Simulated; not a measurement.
# RhMoF3, PBEsol: a self-consistent calculation at fixed positions

Program: an electronic-structure code (development build), plane waves with its own PAW datasets. The cell is a known structure type with other elements put in, at an estimated volume. It was generated, and needn't be a real material.

## Input

Lengths are in Å, energies in eV and positions fractional. Keys for the starting density, mixing and convergence are left out.

```yaml
crystal:
  lattice:
    - [3.807356, 0.0, 0.0]
    - [0.0, 3.807356, 0.0]
    - [0.0, 0.0, 3.807356]
  atoms:
    - { symbol: Rh, position: [0.5, 0.5, 0.5] }
    - { symbol: Mo, position: [0.0, 0.0, 0.0] }
    - { symbol: F, position: [0.5, 0.5, 0.0] }
    - { symbol: F, position: [0.0, 0.5, 0.5] }
    - { symbol: F, position: [0.5, 0.0, 0.5] }
kpoints:
  mp_grid: { grid: [5, 5, 5], shift: [0.0, 0.0, 0.0] }
magnetization:
  spin_polarized: false
scf:
  occupations: { method: methfessel_paxton, width: 0.0206 }
  lower_state_search: "off"
hamiltonian:
  pseudopotentials: { kind: paw }
  xc: pbesol
basis:
  ecutwfc: 420
```

## Result

- Free energy: -13626.0240 eV per cell, -2725.2048 eV per atom (its zero depends on the PAW datasets)
- Energy extrapolated to zero smearing: -13626.0239 eV per cell
- Valence electrons: 52
- k-points at the start of the run: 10
- Spin: not polarised

Electrons near each atom are the smooth valence density's integral over a sphere (radii in Å: Rh 1.40, Mo 1.40, F 0.96). The spheres may overlap, only waves up to 11 Å⁻¹ are summed, and the values aren't ionic charges.

| Atom | Electrons |
|---|---|
| Rh 1 | 17.55 |
| Mo 2 | 12.21 |
| F 3 | 6.82 |
| F 4 | 6.82 |
| F 5 | 6.82 |

Long-wave Fourier components of the smooth valence density, as its integral over the cell times exp(-iG·r), in electrons:

| h k l | d, Å | Re | Im |
|---|---|---|---|
| 0 0 1 | 3.807 | -8.98 | 0.00 |
| 0 1 0 | 3.807 | -8.98 | 0.00 |
| 1 0 0 | 3.807 | -8.98 | 0.00 |
| 0 1 1 | 2.692 | 11.5 | 0.00 |
| 0 1 -1 | 2.692 | 11.5 | 0.00 |
| 1 0 1 | 2.692 | 11.5 | 0.00 |
| 1 0 -1 | 2.692 | 11.5 | 0.00 |
| 1 1 0 | 2.692 | 11.5 | 0.00 |
| 1 -1 0 | 2.692 | 11.5 | 0.00 |
| 1 1 1 | 2.198 | 10.4 | 0.00 |
| 1 1 -1 | 2.198 | 10.4 | 0.00 |
| 1 -1 1 | 2.198 | 10.4 | 0.00 |
| 1 -1 -1 | 2.198 | 10.4 | 0.00 |
| 0 0 2 | 1.904 | 21.6 | 0.00 |

This state isn't known to be the ground state.
